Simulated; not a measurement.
# PtK4Br6SnCl6, a composed functional: a self-consistent calculation at fixed positions

Program: an electronic-structure code (development build), plane waves with its own PAW datasets. The cell is a stack of two films. It was generated, and needn't be a real material.

## Input

Lengths are in Å, energies in eV and positions fractional. Keys for the starting density, mixing and convergence are left out.

```yaml
crystal:
  lattice:
    - [7.029738, -0.00906, 0.06281]
    - [3.507023, 6.091068, 0.001212]
    - [0.102915, -0.057124, 11.309694]
  atoms:
    - { symbol: Pt, position: [0.178404, 0.176468, 0.230205] }
    - { symbol: K, position: [0.48246, 0.556392, 0.355109] }
    - { symbol: K, position: [0.826304, 0.86564, 0.123571] }
    - { symbol: Br, position: [0.340522, 0.360156, 0.118789] }
    - { symbol: Br, position: [0.010033, 0.501777, 0.386328] }
    - { symbol: Br, position: [0.011991, 0.996732, 0.402002] }
    - { symbol: Br, position: [0.377822, 0.779836, 0.098996] }
    - { symbol: Br, position: [0.484191, 0.058679, 0.363671] }
    - { symbol: Br, position: [0.847657, 0.342044, 0.139438] }
    - { symbol: K, position: [0.947633, 0.997612, 0.881778] }
    - { symbol: K, position: [0.234395, 0.377149, 0.628687] }
    - { symbol: Sn, position: [0.599717, 0.68767, 0.756849] }
    - { symbol: Cl, position: [0.421167, 0.993375, 0.872778] }
    - { symbol: Cl, position: [0.881992, 0.560899, 0.880311] }
    - { symbol: Cl, position: [0.766525, 0.333033, 0.641481] }
    - { symbol: Cl, position: [0.260824, 0.874374, 0.626034] }
    - { symbol: Cl, position: [0.765768, 0.838025, 0.63305] }
    - { symbol: Cl, position: [0.407105, 0.571409, 0.868687] }
kpoints:
  mp_grid: { grid: [3, 3, 2], shift: [0.0, 0.0, 0.5] }
magnetization:
  spin_polarized: false
scf:
  occupations: { method: cold, width: 0.0141 }
  lower_state_search: "off"
hamiltonian:
  pseudopotentials: { kind: paw }
  xc:
    exchange: { pbe: { weight: 1.0, kappa: 0.799, mu: 0.165 } }
    correlation: pbe
basis:
  ecutwfc: 420
```

## Result

- Free energy: -47452.6004 eV per cell, -2636.2556 eV per atom (its zero depends on the PAW datasets)
- Energy extrapolated to zero smearing: -47452.6004 eV per cell
- Valence electrons: 152
- k-points at the start of the run: 9
- Spin: not polarised

Electrons near each atom are the smooth valence density's integral over a sphere (radii in Å: Pt 1.40, K 1.40, Br 1.40, Sn 1.40, Cl 1.28). The spheres may overlap, only waves up to 11 Å⁻¹ are summed, and the values aren't ionic charges.

| Atom | Electrons |
|---|---|
| Pt 1 | 16.98 |
| K 2 | 7.82 |
| K 3 | 7.80 |
| Br 4 | 6.10 |
| Br 5 | 6.01 |
| Br 6 | 5.98 |
| Br 7 | 6.01 |
| Br 8 | 6.14 |
| Br 9 | 6.29 |
| K 10 | 7.80 |
| K 11 | 7.80 |
| Sn 12 | 12.65 |
| Cl 13 | 6.33 |
| Cl 14 | 6.33 |
| Cl 15 | 6.20 |
| Cl 16 | 6.20 |
| Cl 17 | 6.24 |
| Cl 18 | 6.32 |

Long-wave Fourier components of the smooth valence density, as its integral over the cell times exp(-iG·r), in electrons:

| h k l | d, Å | Re | Im |
|---|---|---|---|
| 0 0 1 | 11.308 | 4.25 | -1.95 |
| 1 0 0 | 6.096 | -2.21 | -8.08 |
| 0 1 0 | 6.095 | 1.68 | 3.75 |
| 1 1 0 | 6.083 | -9.14 | -23.2 |
| 0 0 2 | 5.654 | -26.9 | -2.90 |
| 1 0 1 | 5.412 | -19.0 | -8.62 |
| 0 1 -1 | 5.388 | 28.5 | 12.2 |
| 1 1 1 | 5.381 | 2.50 | 3.68 |
| 0 1 1 | 5.343 | -21.7 | -3.20 |
| 1 1 -1 | 5.333 | -0.94 | -7.17 |
| 1 0 -1 | 5.320 | 17.5 | 14.6 |
| 1 0 2 | 4.189 | 5.07 | -0.67 |
| 0 1 -2 | 4.166 | 9.00 | 4.86 |
| 1 1 2 | 4.163 | 13.0 | 26.8 |

This state isn't known to be the ground state.
